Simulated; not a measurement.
# ScRu, PBE: a self-consistent calculation at fixed positions

Program: an electronic-structure code (development build), plane waves with its own PAW datasets. The cell is strained, with displaced atoms. It was generated, and needn't be a real material.

## Input

Lengths are in Å, energies in eV and positions fractional. Keys for the starting density, mixing and convergence are left out.

```yaml
crystal:
  lattice:
    - [3.171876, 0.057713, -0.007005]
    - [0.057713, 3.267043, -0.00708]
    - [-0.007005, -0.00708, 3.245781]
  atoms:
    - { symbol: Sc, position: [0.547717, 0.525515, 0.510417] }
    - { symbol: Ru, position: [0.977926, 0.072673, 0.085624] }
kpoints:
  mp_grid: { grid: [6, 6, 6], shift: [0.0, 0.0, 0.0] }
magnetization:
  spin_polarized: false
scf:
  occupations: { method: fermi_dirac, width: 0.1249 }
  lower_state_search: "off"
hamiltonian:
  pseudopotentials: { kind: paw }
  xc: pbe
basis:
  ecutwfc: 420
```

## Result

- Free energy: -8015.2897 eV per cell, -4007.6449 eV per atom (its zero depends on the PAW datasets)
- Energy extrapolated to zero smearing: -8015.2582 eV per cell
- Valence electrons: 27
- k-points at the start of the run: 112
- Spin: not polarised

Electrons near each atom are the smooth valence density's integral over a sphere (radii in Å: Sc 1.40, Ru 1.40). The spheres may overlap, only waves up to 11 Å⁻¹ are summed, and the values aren't ionic charges.

| Atom | Electrons |
|---|---|
| Sc 1 | 9.94 |
| Ru 2 | 15.22 |

Long-wave Fourier components of the smooth valence density, as its integral over the cell times exp(-iG·r), in electrons:

| h k l | d, Å | Re | Im |
|---|---|---|---|
| 0 1 0 | 3.265 | 2.64 | -3.55 |
| 0 0 1 | 3.246 | 2.13 | -4.92 |
| 1 0 0 | 3.170 | 3.72 | 3.41 |
| 1 1 0 | 2.317 | 11.3 | -4.44 |
| 0 1 -1 | 2.307 | 12.0 | 0.12 |
| 0 1 1 | 2.297 | 8.58 | -7.06 |
| 1 0 -1 | 2.273 | 10.1 | 3.30 |
| 1 0 1 | 2.263 | 10.9 | -4.43 |
| 1 -1 0 | 2.235 | 10.3 | 3.20 |
| 1 1 -1 | 1.891 | 1.61 | 2.58 |
| 1 1 1 | 1.880 | 0.16 | -2.02 |
| 1 -1 -1 | 1.841 | -1.49 | 4.72 |
| 1 -1 1 | 1.841 | 1.41 | 1.01 |
| 0 2 0 | 1.633 | 5.05 | -3.92 |

This state isn't known to be the ground state.
